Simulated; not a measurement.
# I6TiRb2K, r2SCAN +U: a self-consistent calculation at fixed positions

Program: an electronic-structure code (development build), plane waves with its own PAW datasets. The cell is a known structure type with other elements put in, then strained and with its atoms displaced. It was generated, and needn't be a real material.

## Input

Lengths are in Å, energies in eV and positions fractional. Keys for the starting density, mixing and convergence are left out.

```yaml
crystal:
  lattice:
    - [0.072741, 5.654853, 5.730971]
    - [5.676923, 0.139139, 5.664574]
    - [5.775659, 5.687191, 0.040403]
  atoms:
    - { symbol: I, position: [0.781191, 0.22705, 0.211833] }
    - { symbol: I, position: [0.221585, 0.778519, 0.217894] }
    - { symbol: I, position: [0.21656, 0.785482, 0.783449] }
    - { symbol: I, position: [0.783934, 0.216421, 0.780245] }
    - { symbol: I, position: [0.215567, 0.221704, 0.781735] }
    - { symbol: I, position: [0.784737, 0.778268, 0.215965] }
    - { symbol: Ti, position: [0.997891, 0.001272, 0.997571] }
    - { symbol: Rb, position: [0.251949, 0.253665, 0.24313] }
    - { symbol: Rb, position: [0.751279, 0.752198, 0.748135] }
    - { symbol: K, position: [0.4954, 0.504135, 0.502915] }
kpoints:
  mp_grid: { grid: [3, 3, 3], shift: [0.5, 0.5, 0.5] }
magnetization:
  spin_polarized: false
scf:
  occupations: { method: fermi_dirac }
  lower_state_search: "off"
hamiltonian:
  pseudopotentials: { kind: paw }
  xc: r2scan
  hubbard:
    projectors: all-electron-ortho-atomic
    sites: [{ species: Ti, l: d, u: 6.08, j: 0.69 }]
basis:
  ecutwfc: 500
```

## Result

- Free energy: -55775.2405 eV per cell, -5577.5241 eV per atom (its zero depends on the PAW datasets)
- Energy extrapolated to zero smearing: -55775.1847 eV per cell
- Valence electrons: 141
- k-points at the start of the run: 14
- Spin: not polarised

Electrons near each atom are the smooth valence density's integral over a sphere (radii in Å: I 1.40, Ti 1.40, Rb 1.40, K 1.40). The spheres may overlap, only waves up to 11 Å⁻¹ are summed, and the values aren't ionic charges.

| Atom | Electrons |
|---|---|
| I 1 | 15.29 |
| I 2 | 15.30 |
| I 3 | 15.32 |
| I 4 | 15.33 |
| I 5 | 15.30 |
| I 6 | 15.30 |
| Ti 7 | 11.65 |
| Rb 8 | 7.44 |
| Rb 9 | 7.44 |
| K 10 | 7.90 |

Eigenvalues of the Hubbard occupation matrices (for one spin):

- Ti 7 3d: 0.10 0.10 0.32 0.38 0.56

Long-wave Fourier components of the smooth valence density, as its integral over the cell times exp(-iG·r), in electrons:

| h k l | d, Å | Re | Im |
|---|---|---|---|
| 1 1 1 | 6.628 | 20.4 | 0.26 |
| 0 0 1 | 6.565 | 21.8 | 0.47 |
| 1 0 0 | 6.515 | 21.2 | -0.15 |
| 0 1 0 | 6.413 | 19.3 | -0.01 |
| 0 1 1 | 5.688 | 35.0 | 1.12 |
| 1 1 0 | 5.677 | 34.9 | -0.49 |
| 1 0 1 | 5.599 | 34.6 | 1.25 |
| 1 1 2 | 4.052 | 5.14 | 0.56 |
| 1 0 -1 | 4.028 | 5.49 | -0.35 |
| 2 1 1 | 4.025 | 4.90 | 0.17 |
| 1 2 1 | 4.008 | 4.47 | 1.31 |
| 0 1 -1 | 3.949 | 4.55 | -2.16 |
| 1 -1 0 | 3.931 | 4.60 | 0.28 |
| 1 2 2 | 3.455 | -2.42 | 1.28 |

This state isn't known to be the ground state.
